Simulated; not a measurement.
# Lu2P2O8, r2SCAN: a self-consistent calculation at fixed positions

Program: an electronic-structure code (development build), plane waves with its own PAW datasets. The cell is strained, with displaced atoms. It was generated, and needn't be a real material.

## Input

Lengths are in Å, energies in eV and positions fractional. Keys for the starting density, mixing and convergence are left out.

```yaml
crystal:
  lattice:
    - [-3.403215, 3.417962, 2.979693]
    - [3.459304, -3.430466, 3.057793]
    - [3.405745, 3.432996, -2.99393]
  atoms:
    - { symbol: Lu, position: [0.869819, 0.111524, 0.735646] }
    - { symbol: Lu, position: [0.121389, 0.869003, 0.267478] }
    - { symbol: P, position: [0.618461, 0.361255, 0.267115] }
    - { symbol: P, position: [0.361749, 0.608597, 0.741612] }
    - { symbol: O, position: [0.652103, 0.213148, 0.425668] }
    - { symbol: O, position: [0.218429, 0.294468, 0.56597] }
    - { symbol: O, position: [0.273765, 0.215215, 0.070315] }
    - { symbol: O, position: [0.227934, 0.637623, 0.920574] }
    - { symbol: O, position: [0.352529, 0.775921, 0.563341] }
    - { symbol: O, position: [0.790207, 0.35312, 0.073245] }
    - { symbol: O, position: [0.697689, 0.780534, 0.910844] }
    - { symbol: O, position: [0.76613, 0.688249, 0.403668] }
kpoints:
  mp_grid: { grid: [4, 4, 4], shift: [0.0, 0.0, 0.0] }
magnetization:
  spin_polarized: false
scf:
  occupations: { method: tetrahedron }
  lower_state_search: "off"
hamiltonian:
  pseudopotentials: { kind: paw }
  xc: r2scan
basis:
  ecutwfc: 500
```

## Result

- Free energy: -35571.1545 eV per cell, -2964.2629 eV per atom (its zero depends on the PAW datasets)
- Valence electrons: 108
- k-points at the start of the run: 36
- Spin: not polarised

Electrons near each atom are the smooth valence density's integral over a sphere (radii in Å: Lu 1.40, P 1.39, O 0.95). The spheres may overlap, only waves up to 11 Å⁻¹ are summed, and the values aren't ionic charges.

| Atom | Electrons |
|---|---|
| Lu 1 | 22.86 |
| Lu 2 | 22.83 |
| P 3 | 9.60 |
| P 4 | 10.53 |
| O 5 | 6.07 |
| O 6 | 6.04 |
| O 7 | 5.87 |
| O 8 | 6.05 |
| O 9 | 5.94 |
| O 10 | 5.84 |
| O 11 | 5.97 |
| O 12 | 6.00 |

Long-wave Fourier components of the smooth valence density, as its integral over the cell times exp(-iG·r), in electrons:

| h k l | d, Å | Re | Im |
|---|---|---|---|
| 0 0 1 | 4.851 | -4.66 | -0.41 |
| 1 -1 0 | 4.847 | 0.65 | 2.05 |
| 0 1 0 | 4.575 | 19.6 | 1.19 |
| 0 1 -1 | 4.539 | -21.3 | -2.05 |
| 1 0 0 | 4.520 | 19.7 | 0.37 |
| 1 0 -1 | 4.492 | 17.6 | 1.29 |
| 1 -1 -1 | 3.432 | 48.9 | -0.41 |
| 1 -1 1 | 3.425 | -47.8 | 2.28 |
| 1 1 -1 | 3.018 | -2.04 | -0.84 |
| 1 -2 0 | 2.755 | -11.6 | 1.48 |
| 0 1 1 | 2.753 | 9.44 | 1.01 |
| 1 -2 1 | 2.746 | -9.64 | 2.78 |
| 1 0 1 | 2.739 | -13.4 | -0.88 |
| 0 1 -2 | 2.729 | -6.71 | -2.63 |

This state isn't known to be the ground state.
